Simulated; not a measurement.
# H8Na2Si2, r2SCAN: a self-consistent calculation at fixed positions

Program: an electronic-structure code (development build), plane waves with its own PAW datasets. The cell is a known structure type with other elements put in, at an estimated volume. It was generated, and needn't be a real material.

## Input

Lengths are in Å, energies in eV and positions fractional. Keys for the starting density, mixing and convergence are left out.

```yaml
crystal:
  lattice:
    - [3.470525, 3.190632, 0.0]
    - [3.470525, -3.190632, 0.0]
    - [0.0, 0.0, -6.962493]
  atoms:
    - { symbol: H, position: [0.1744, 0.1998, 0.75] }
    - { symbol: H, position: [0.8256, 0.8002, 0.25] }
    - { symbol: H, position: [0.1998, 0.1744, 0.25] }
    - { symbol: H, position: [0.8002, 0.8256, 0.75] }
    - { symbol: H, position: [0.6911, 0.3089, 0.572] }
    - { symbol: H, position: [0.3089, 0.6911, 0.072] }
    - { symbol: H, position: [0.3089, 0.6911, 0.428] }
    - { symbol: H, position: [0.6911, 0.3089, 0.928] }
    - { symbol: Na, position: [0.3534, 0.6466, 0.75] }
    - { symbol: Na, position: [0.6466, 0.3534, 0.25] }
    - { symbol: Si, position: [0.839, 0.161, 0.75] }
    - { symbol: Si, position: [0.161, 0.839, 0.25] }
kpoints:
  mp_grid: { grid: [4, 4, 3], shift: [0.0, 0.0, 0.0] }
magnetization:
  spin_polarized: false
scf:
  occupations: { method: fermi_dirac }
  lower_state_search: "off"
hamiltonian:
  pseudopotentials: { kind: paw }
  xc: r2scan
basis:
  ecutwfc: 500
```

## Result

- Free energy: -4380.5670 eV per cell, -365.0473 eV per atom (its zero depends on the PAW datasets)
- Energy extrapolated to zero smearing: -4380.4956 eV per cell
- Valence electrons: 34
- k-points at the start of the run: 14
- Spin: not polarised

Electrons near each atom are the smooth valence density's integral over a sphere (radii in Å: H 0.66, Na 1.40, Si 1.40). The spheres may overlap, only waves up to 11 Å⁻¹ are summed, and the values aren't ionic charges.

| Atom | Electrons |
|---|---|
| H 1 | 0.67 |
| H 2 | 0.67 |
| H 3 | 0.67 |
| H 4 | 0.67 |
| H 5 | 0.70 |
| H 6 | 0.70 |
| H 7 | 0.70 |
| H 8 | 0.70 |
| Na 9 | 8.25 |
| Na 10 | 8.25 |
| Si 11 | 3.68 |
| Si 12 | 3.68 |

Long-wave Fourier components of the smooth valence density, as its integral over the cell times exp(-iG·r), in electrons:

| h k l | d, Å | Re | Im |
|---|---|---|---|
| 1 0 0 | 4.698 | -6.76 | 0.00 |
| 0 1 0 | 4.698 | -6.76 | 0.00 |
| 1 0 1 | 3.894 | 7.07 | 0.00 |
| 1 0 -1 | 3.894 | -7.07 | 0.00 |
| 0 1 1 | 3.894 | -7.07 | 0.00 |
| 0 1 -1 | 3.894 | 7.07 | 0.00 |
| 0 0 2 | 3.481 | -18.1 | 0.00 |
| 1 1 0 | 3.470 | 17.7 | 0.00 |
| 1 -1 0 | 3.191 | -3.96 | 0.00 |
| 1 -1 1 | 2.901 | -13.9 | 0.00 |
| 1 -1 -1 | 2.901 | 13.9 | 0.00 |
| 0 1 2 | 2.797 | 5.29 | 0.00 |
| 0 1 -2 | 2.797 | 5.29 | 0.00 |
| 1 0 2 | 2.797 | 5.29 | 0.00 |

This state isn't known to be the ground state.
